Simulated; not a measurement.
# S7NaP2In, PBEsol with spin-orbit coupling: a self-consistent calculation at fixed positions

Program: an electronic-structure code (development build), plane waves with its own PAW datasets. The cell is a known structure type with other elements put in, at an estimated volume. It was generated, and needn't be a real material.

## Input

Lengths are in Å, energies in eV and positions fractional. Keys for the starting density, mixing and convergence are left out.

```yaml
crystal:
  lattice:
    - [4.30095, 4.899552, 0.0]
    - [4.30095, -4.899552, 0.0]
    - [0.961047, 0.0, -6.132941]
  atoms:
    - { symbol: S, position: [0.7083, 0.6281, 0.296] }
    - { symbol: S, position: [0.3719, 0.2917, 0.704] }
    - { symbol: S, position: [0.8905, 0.5137, 0.824] }
    - { symbol: S, position: [0.4863, 0.1095, 0.176] }
    - { symbol: Na, position: [0.916, 0.084, 0.5] }
    - { symbol: P, position: [0.9627, 0.6395, 0.0868] }
    - { symbol: P, position: [0.3605, 0.0373, 0.9132] }
    - { symbol: In, position: [0.5, 0.5, 0.0] }
    - { symbol: S, position: [0.0375, 0.9625, 0.0] }
    - { symbol: S, position: [0.1772, 0.5294, 0.2538] }
    - { symbol: S, position: [0.4706, 0.8228, 0.7462] }
kpoints:
  mp_grid: { grid: [3, 3, 3], shift: [0.5, 0.5, 0.5] }
magnetization:
  noncollinear: true
  spin_orbit: true
scf:
  occupations: { method: fermi_dirac, width: 0.0139 }
hamiltonian:
  pseudopotentials: { kind: paw_fr }
  xc: pbesol
basis:
  ecutwfc: 420
```

## Result

- Free energy: -14682.3230 eV per cell, -1334.7566 eV per atom (its zero depends on the PAW datasets)
- Energy extrapolated to zero smearing: -14682.3230 eV per cell
- Valence electrons: 74
- k-points at the start of the run: 10
- Spin: spinor wavefunctions, with every site's spin moment under 0.01 μB

Electrons near each atom are the smooth valence density's integral over a sphere (radii in Å: S 1.32, Na 1.40, P 1.39, In 1.40). The spheres may overlap, only waves up to 11 Å⁻¹ are summed, and the values aren't ionic charges.

| Atom | Electrons |
|---|---|
| S 1 | 5.50 |
| S 2 | 5.50 |
| S 3 | 5.49 |
| S 4 | 5.49 |
| Na 5 | 8.06 |
| P 6 | 5.86 |
| P 7 | 5.86 |
| In 8 | 11.54 |
| S 9 | 5.55 |
| S 10 | 5.50 |
| S 11 | 5.50 |

Long-wave Fourier components of the smooth valence density, as its integral over the cell times exp(-iG·r), in electrons:

| h k l | d, Å | Re | Im |
|---|---|---|---|
| 0 1 0 | 6.420 | -6.69 | 0.60 |
| 1 0 0 | 6.420 | -6.69 | -0.60 |
| 0 0 1 | 6.133 | 15.8 | 0.00 |
| 1 -1 0 | 4.900 | 11.0 | -4.53 |
| 0 1 1 | 4.719 | -8.03 | 8.99 |
| 1 0 1 | 4.719 | -8.03 | -8.99 |
| 1 1 0 | 4.249 | 3.27 | 0.00 |
| 0 1 -1 | 4.196 | -13.0 | 1.65 |
| 1 0 -1 | 4.196 | -13.0 | -1.65 |
| 1 -1 1 | 3.828 | 2.78 | -13.0 |
| 1 -1 -1 | 3.828 | 2.78 | -13.0 |
| 1 1 1 | 3.777 | 6.42 | 0.00 |
| 1 1 -1 | 3.264 | -4.61 | 0.00 |
| 0 2 0 | 3.210 | 16.8 | -10.8 |

This state isn't known to be the ground state.
